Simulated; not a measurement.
# ErTi2Ge2, PBE +U: a self-consistent calculation at fixed positions

Program: an electronic-structure code (development build), plane waves with its own PAW datasets. The cell is a known structure type with other elements put in, at an estimated volume. It was generated, and needn't be a real material.

## Input

Lengths are in Å, energies in eV and positions fractional. Keys for the starting density, mixing and convergence are left out.

```yaml
crystal:
  lattice:
    - [4.17645171, 0.0, 0.0]
    - [-2.08822586, 3.61691822, 0.0]
    - [0.0, 0.0, 6.56426275]
  atoms:
    - { symbol: Er, position: [0.0, 0.0, 0.0] }
    - { symbol: Ti, position: [0.3333, 0.6667, 0.6438] }
    - { symbol: Ti, position: [0.6667, 0.3333, 0.3562] }
    - { symbol: Ge, position: [0.3333, 0.6667, 0.2585] }
    - { symbol: Ge, position: [0.6667, 0.3333, 0.7415] }
kpoints:
  mp_grid: { grid: [5, 5, 3], shift: [0.0, 0.0, 0.0] }
magnetization:
  spin_polarized: true
scf:
  occupations: { method: fermi_dirac }
hamiltonian:
  pseudopotentials: { kind: paw }
  xc: pbe
  hubbard:
    projectors: all-electron-ortho-atomic
    sites:
      - { species: Er, l: f, u_eff: 6.22 }
      - { species: Ti, l: d, u_eff: 1.19 }
basis:
  ecutwfc: 420
```

## Result

- Free energy: -25675.4144 eV per cell, -5135.0829 eV per atom (its zero depends on the PAW datasets)
- Energy extrapolated to zero smearing: -25675.3734 eV per cell
- Valence electrons: 74
- k-points at the start of the run: 38 (the crystal's symmetry wasn't imposed)
- Spin: collinear
- Total spin moment of the cell: about 5.5 μB

Electrons near each atom are the smooth valence density's integral over a sphere (radii in Å: Er 1.40, Ti 1.40, Ge 1.40). The spheres may overlap, only waves up to 11 Å⁻¹ are summed, and the values aren't ionic charges. The spin moments are the program's own, from other spheres that don't overlap.

| Atom | Electrons | Spin moment, μB |
|---|---|---|
| Er 1 | 19.83 | 3.12 |
| Ti 2 | 11.04 | 0.77 |
| Ti 3 | 11.04 | 0.77 |
| Ge 4 | 13.43 | -0.04 |
| Ge 5 | 13.43 | -0.04 |

Long-wave Fourier components of the smooth valence density, as its integral over the cell times exp(-iG·r), in electrons:

| h k l | d, Å | Re | Im |
|---|---|---|---|
| 0 0 1 | 6.564 | 5.22 | 0.00 |
| 0 1 0 | 3.617 | -3.04 | 0.00 |
| 1 -1 0 | 3.617 | -3.06 | 0.00 |
| 1 0 0 | 3.617 | -3.04 | 0.00 |
| 0 0 2 | 3.282 | -8.82 | 0.00 |
| 0 1 1 | 3.168 | 27.1 | 0.00 |
| 0 1 -1 | 3.168 | 13.0 | 0.00 |
| 1 -1 1 | 3.168 | 27.2 | 0.00 |
| 1 -1 -1 | 3.168 | 13.0 | 0.00 |
| 1 0 1 | 3.168 | 13.0 | 0.00 |
| 1 0 -1 | 3.168 | 27.1 | 0.00 |
| 0 1 2 | 2.431 | 30.6 | 0.00 |
| 0 1 -2 | 2.431 | 13.5 | 0.00 |
| 1 -1 2 | 2.431 | 30.6 | 0.00 |

This state isn't known to be the ground state. An open f shell has many self-consistent states, and a run often ends in a higher one.
